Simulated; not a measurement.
# Ba4Ca2Mo2O12, a composed functional: a self-consistent calculation at fixed positions

Program: an electronic-structure code (development build), plane waves with its own PAW datasets. The cell is a slab in vacuum. It was generated, and needn't be a real material.

## Input

Lengths are in Å, energies in eV and positions fractional. Keys for the starting density, mixing and convergence are left out.

```yaml
crystal:
  lattice:
    - [5.90992, 0.0, 0.0]
    - [0.342011, 8.236771, 0.0]
    - [0.0, 0.0, 21.57043825]
  atoms:
    - { symbol: Ba, position: [0.88626, 0.638149, 0.46768281] }
    - { symbol: Ba, position: [0.379791, 0.149915, 0.60401278] }
    - { symbol: Ba, position: [0.881974, 0.130962, 0.4712151] }
    - { symbol: Ba, position: [0.393628, 0.643292, 0.6055903] }
    - { symbol: Ca, position: [0.390343, 0.386792, 0.46628969] }
    - { symbol: Ca, position: [0.864626, 0.885783, 0.60277191] }
    - { symbol: Mo, position: [0.377588, 0.898614, 0.46094218] }
    - { symbol: Mo, position: [0.877522, 0.39823, 0.60545665] }
    - { symbol: O, position: [0.378726, 0.669419, 0.46914445] }
    - { symbol: O, position: [0.877999, 0.167325, 0.60184908] }
    - { symbol: O, position: [0.14242, 0.868051, 0.40619924] }
    - { symbol: O, position: [0.643357, 0.397008, 0.5406218] }
    - { symbol: O, position: [0.35424, 0.131186, 0.47033034] }
    - { symbol: O, position: [0.881308, 0.633959, 0.60594218] }
    - { symbol: O, position: [0.099425, 0.386599, 0.40042966] }
    - { symbol: O, position: [0.633636, 0.886772, 0.53263946] }
    - { symbol: O, position: [0.656235, 0.385973, 0.39405783] }
    - { symbol: O, position: [0.142281, 0.89503, 0.52700606] }
    - { symbol: O, position: [0.587257, 0.879727, 0.40850251] }
    - { symbol: O, position: [0.107854, 0.40822, 0.5414186] }
kpoints:
  mp_grid: { grid: [3, 3, 1], shift: [0.0, 0.0, 0.0] }
magnetization:
  spin_polarized: false
scf:
  occupations: { method: fermi_dirac }
  lower_state_search: "off"
hamiltonian:
  pseudopotentials: { kind: paw }
  xc:
    exchange: { pbe: { weight: 1.0, kappa: 0.465, mu: 0.1959 } }
    correlation: { pbe: { weight: 1.0, beta: 0.0844 } }
efield:
  axis: 3
  dipole_correction: true
  amplitude: 0.112
basis:
  ecutwfc: 420
```

## Result

- Free energy: -43858.5366 eV per cell, -2192.9268 eV per atom (its zero depends on the PAW datasets)
- Energy extrapolated to zero smearing: -43858.2119 eV per cell
- Valence electrons: 160
- k-points at the start of the run: 5
- Spin: not polarised

Electrons near each atom are the smooth valence density's integral over a sphere (radii in Å: Ba 1.40, Ca 1.40, Mo 1.40, O 0.95). The spheres may overlap, only waves up to 11 Å⁻¹ are summed, and the values aren't ionic charges.

| Atom | Electrons |
|---|---|
| Ba 1 | 7.35 |
| Ba 2 | 7.34 |
| Ba 3 | 7.36 |
| Ba 4 | 7.34 |
| Ca 5 | 8.93 |
| Ca 6 | 9.00 |
| Mo 7 | 14.26 |
| Mo 8 | 13.17 |
| O 9 | 5.66 |
| O 10 | 5.66 |
| O 11 | 5.58 |
| O 12 | 5.62 |
| O 13 | 5.69 |
| O 14 | 5.68 |
| O 15 | 5.31 |
| O 16 | 5.65 |
| O 17 | 5.29 |
| O 18 | 5.65 |
| O 19 | 5.76 |
| O 20 | 5.60 |

Long-wave Fourier components of the smooth valence density, as its integral over the cell times exp(-iG·r), in electrons:

| h k l | d, Å | Re | Im |
|---|---|---|---|
| 0 0 1 | 21.570 | -140 | 13.3 |
| 0 0 2 | 10.785 | 90.5 | -17.1 |
| 0 1 0 | 8.237 | -1.19 | 1.45 |
| 0 1 1 | 7.695 | 2.28 | -6.33 |
| 0 1 -1 | 7.695 | -3.29 | 2.05 |
| 0 0 3 | 7.190 | -32.6 | 8.72 |
| 0 1 2 | 6.546 | -0.44 | 10.6 |
| 0 1 -2 | 6.546 | 9.32 | -3.31 |
| 1 0 0 | 5.905 | 0.65 | 1.25 |
| 1 0 1 | 5.695 | -9.42 | 10.8 |
| 1 0 -1 | 5.695 | 12.2 | -8.35 |
| 0 1 3 | 5.417 | -2.05 | -12.5 |
| 0 1 -3 | 5.417 | -13.9 | 3.01 |
| 0 0 4 | 5.393 | -11.6 | 6.79 |

This state isn't known to be the ground state.
